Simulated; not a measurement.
# H2Al2Sr, a composed functional: a self-consistent calculation at fixed positions

Program: an electronic-structure code (development build), plane waves with its own PAW datasets. The cell is strained, with displaced atoms. It was generated, and needn't be a real material.

## Input

Lengths are in Å, energies in eV and positions fractional. Keys for the starting density, mixing and convergence are left out.

```yaml
crystal:
  lattice:
    - [2.307114, 4.017537, 0.01108]
    - [-2.315722, 4.022508, 0.030059]
    - [-0.019801, 0.024781, 4.857669]
  atoms:
    - { symbol: H, position: [0.293887, 0.369522, 0.083561] }
    - { symbol: H, position: [0.644823, 0.65195, 0.90487] }
    - { symbol: Al, position: [0.339333, 0.333309, 0.435833] }
    - { symbol: Al, position: [0.601187, 0.699381, 0.53482] }
    - { symbol: Sr, position: [0.008479, 0.996671, 0.997145] }
kpoints:
  mp_grid: { grid: [5, 5, 4], shift: [0.0, 0.5, 0.5] }
magnetization:
  spin_polarized: false
scf:
  occupations: { method: fermi_dirac }
  lower_state_search: "off"
hamiltonian:
  pseudopotentials: { kind: paw }
  xc: { exchange: { pbe: 0.37, rpw86: 0.63 }, correlation: pbe }
basis:
  ecutwfc: 420
```

## Result

- Free energy: -4689.7839 eV per cell, -937.9568 eV per atom (its zero depends on the PAW datasets)
- Energy extrapolated to zero smearing: -4689.7753 eV per cell
- Valence electrons: 18
- k-points at the start of the run: 50
- Spin: not polarised

Electrons near each atom are the smooth valence density's integral over a sphere (radii in Å: H 0.66, Al 1.40, Sr 1.40). The spheres may overlap, only waves up to 11 Å⁻¹ are summed, and the values aren't ionic charges.

| Atom | Electrons |
|---|---|
| H 1 | 0.67 |
| H 2 | 0.65 |
| Al 3 | 2.14 |
| Al 4 | 2.09 |
| Sr 5 | 7.99 |

Long-wave Fourier components of the smooth valence density, as its integral over the cell times exp(-iG·r), in electrons:

| h k l | d, Å | Re | Im |
|---|---|---|---|
| 0 0 1 | 4.857 | 5.28 | -0.13 |
| 1 1 0 | 4.020 | 4.47 | -0.38 |
| 0 1 0 | 4.011 | 4.02 | 0.31 |
| 1 0 0 | 4.004 | 3.73 | -0.80 |
| 1 1 1 | 3.112 | 5.78 | 0.10 |
| 0 1 1 | 3.111 | 3.46 | 0.24 |
| 1 0 -1 | 3.093 | 5.88 | -0.22 |
| 1 0 1 | 3.087 | 3.97 | -0.33 |
| 1 1 -1 | 3.082 | 3.56 | -0.36 |
| 0 1 -1 | 3.075 | 5.28 | -0.12 |
| 0 0 2 | 2.429 | 4.31 | 0.23 |
| 1 2 0 | 2.321 | 4.18 | 0.03 |
| 2 1 0 | 2.316 | 4.21 | 0.10 |
| 1 -1 0 | 2.311 | 4.20 | 0.07 |

This state isn't known to be the ground state.
